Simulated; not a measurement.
# Os2As4, r2SCAN +U: a self-consistent calculation at fixed positions

Program: an electronic-structure code (development build), plane waves with its own PAW datasets. The cell matches entry 9009917 of the Crystallography Open Database, at 0.997 times its volume per atom.

## Input

Lengths are in Å, energies in eV and positions fractional. Keys for the starting density, mixing and convergence are left out.

```yaml
crystal:
  lattice:
    - [5.40538782, 0.0, 0.0]
    - [0.0, 6.18300852, 0.0]
    - [0.0, 0.0, 3.00929721]
  atoms:
    - { symbol: Os, position: [0.0, 0.0, 0.0] }
    - { symbol: Os, position: [0.5, 0.5, 0.5] }
    - { symbol: As, position: [0.1701, 0.3671, 0.0] }
    - { symbol: As, position: [0.8299, 0.6329, 0.0] }
    - { symbol: As, position: [0.6701, 0.1329, 0.5] }
    - { symbol: As, position: [0.3299, 0.8671, 0.5] }
kpoints:
  mp_grid: { grid: [4, 3, 6], shift: [0.0, 0.5, 0.0] }
magnetization:
  spin_polarized: false
scf:
  occupations: { method: fermi_dirac, width: 0.0464 }
  lower_state_search: "off"
hamiltonian:
  pseudopotentials: { kind: paw }
  xc: r2scan
  hubbard:
    projectors: all-electron-ortho-atomic
    sites: [{ species: Os, l: d, u: 4.73, j: 0.75 }]
basis:
  ecutwfc: 500
```

## Result

- Free energy: -42248.0187 eV per cell, -7041.3364 eV per atom (its zero depends on the PAW datasets)
- Energy extrapolated to zero smearing: -42248.0187 eV per cell
- Valence electrons: 92
- k-points at the start of the run: 24
- Spin: not polarised

Electrons near each atom are the smooth valence density's integral over a sphere (radii in Å: Os 1.40, As 1.40). The spheres may overlap, only waves up to 11 Å⁻¹ are summed, and the values aren't ionic charges.

| Atom | Electrons |
|---|---|
| Os 1 | 15.26 |
| Os 2 | 15.26 |
| As 3 | 14.40 |
| As 4 | 14.40 |
| As 5 | 14.40 |
| As 6 | 14.40 |

Eigenvalues of the Hubbard occupation matrices (for one spin):

- Os 1 5d: 0.52 0.64 0.67 0.90 0.91
- Os 2 5d: 0.52 0.64 0.67 0.90 0.91

Long-wave Fourier components of the smooth valence density, as its integral over the cell times exp(-iG·r), in electrons:

| h k l | d, Å | Re | Im |
|---|---|---|---|
| 1 1 0 | 4.069 | 8.14 | 0.00 |
| 1 -1 0 | 4.069 | 8.14 | 0.00 |
| 0 2 0 | 3.091 | 14.7 | 0.00 |
| 0 1 1 | 2.706 | -8.68 | 0.00 |
| 0 1 -1 | 2.706 | -8.68 | 0.00 |
| 2 0 0 | 2.703 | -3.83 | 0.00 |
| 1 2 0 | 2.684 | 32.2 | 0.00 |
| 1 -2 0 | 2.684 | -32.2 | 0.00 |
| 1 0 1 | 2.629 | 33.6 | 0.00 |
| 1 0 -1 | 2.629 | 33.6 | 0.00 |
| 2 1 0 | 2.476 | -21.8 | 0.00 |
| 2 -1 0 | 2.476 | 21.8 | 0.00 |
| 1 1 1 | 2.420 | -22.2 | 0.00 |
| 1 1 -1 | 2.420 | -22.2 | 0.00 |

This state isn't known to be the ground state.
